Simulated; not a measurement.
# Br4Ag2I2Pd, PBE: a self-consistent calculation at fixed positions

Program: an electronic-structure code (development build), plane waves with its own PAW datasets. The cell is a known structure type with other elements put in, then strained and with its atoms displaced. It was generated, and needn't be a real material.

## Input

Lengths are in Å, energies in eV and positions fractional. Keys for the starting density, mixing and convergence are left out.

```yaml
crystal:
  lattice:
    - [-3.883679, 3.950729, 4.12256]
    - [4.110356, -4.157088, 4.526176]
    - [3.773329, 4.046738, -4.314899]
  atoms:
    - { symbol: Br, position: [0.216717, 0.202584, 0.389617] }
    - { symbol: Br, position: [0.20895, 0.814612, 0.997983] }
    - { symbol: Br, position: [0.801138, 0.802149, 0.597418] }
    - { symbol: Br, position: [0.800813, 0.182587, 0.997396] }
    - { symbol: Ag, position: [0.243358, 0.753607, 0.516861] }
    - { symbol: Ag, position: [0.721124, 0.250854, 0.495028] }
    - { symbol: I, position: [0.354678, 0.340399, 0.015281] }
    - { symbol: I, position: [0.64645, 0.631225, 0.99015] }
    - { symbol: Pd, position: [0.028683, 0.004868, 0.018428] }
kpoints:
  mp_grid: { grid: [3, 3, 3], shift: [0.0, 0.0, 0.5] }
magnetization:
  spin_polarized: false
scf:
  occupations: { method: fermi_dirac }
  lower_state_search: "off"
hamiltonian:
  pseudopotentials: { kind: paw }
  xc: pbe
basis:
  ecutwfc: 420
```

## Result

- Free energy: -48309.5458 eV per cell, -5367.7273 eV per atom (its zero depends on the PAW datasets)
- Energy extrapolated to zero smearing: -48309.5405 eV per cell
- Valence electrons: 118
- k-points at the start of the run: 14
- Spin: not polarised

Electrons near each atom are the smooth valence density's integral over a sphere (radii in Å: Br 1.40, Ag 1.40, I 1.40, Pd 1.40). The spheres may overlap, only waves up to 11 Å⁻¹ are summed, and the values aren't ionic charges.

| Atom | Electrons |
|---|---|
| Br 1 | 6.55 |
| Br 2 | 6.42 |
| Br 3 | 6.16 |
| Br 4 | 6.17 |
| Ag 5 | 17.64 |
| Ag 6 | 17.65 |
| I 7 | 15.10 |
| I 8 | 15.09 |
| Pd 9 | 18.30 |

Long-wave Fourier components of the smooth valence density, as its integral over the cell times exp(-iG·r), in electrons:

| h k l | d, Å | Re | Im |
|---|---|---|---|
| 0 1 -1 | 6.005 | 10.2 | -0.57 |
| 0 1 0 | 5.974 | 6.35 | -2.08 |
| 1 0 0 | 5.731 | 1.58 | -3.21 |
| 1 -1 0 | 5.682 | 13.7 | -9.30 |
| 1 0 -1 | 5.672 | 7.27 | -1.76 |
| 0 0 1 | 5.536 | 13.1 | -1.24 |
| 1 1 -1 | 4.316 | -6.64 | -7.74 |
| 1 -1 1 | 3.994 | 53.4 | -3.48 |
| 1 -1 -1 | 3.937 | 54.2 | 3.37 |
| 0 2 -1 | 3.561 | 35.8 | -1.03 |
| 1 1 0 | 3.411 | 34.8 | -0.23 |
| 1 -2 1 | 3.403 | -7.30 | -0.65 |
| 1 1 -2 | 3.397 | 32.2 | 4.34 |
| 1 -2 0 | 3.380 | -3.23 | 1.39 |

This state isn't known to be the ground state.
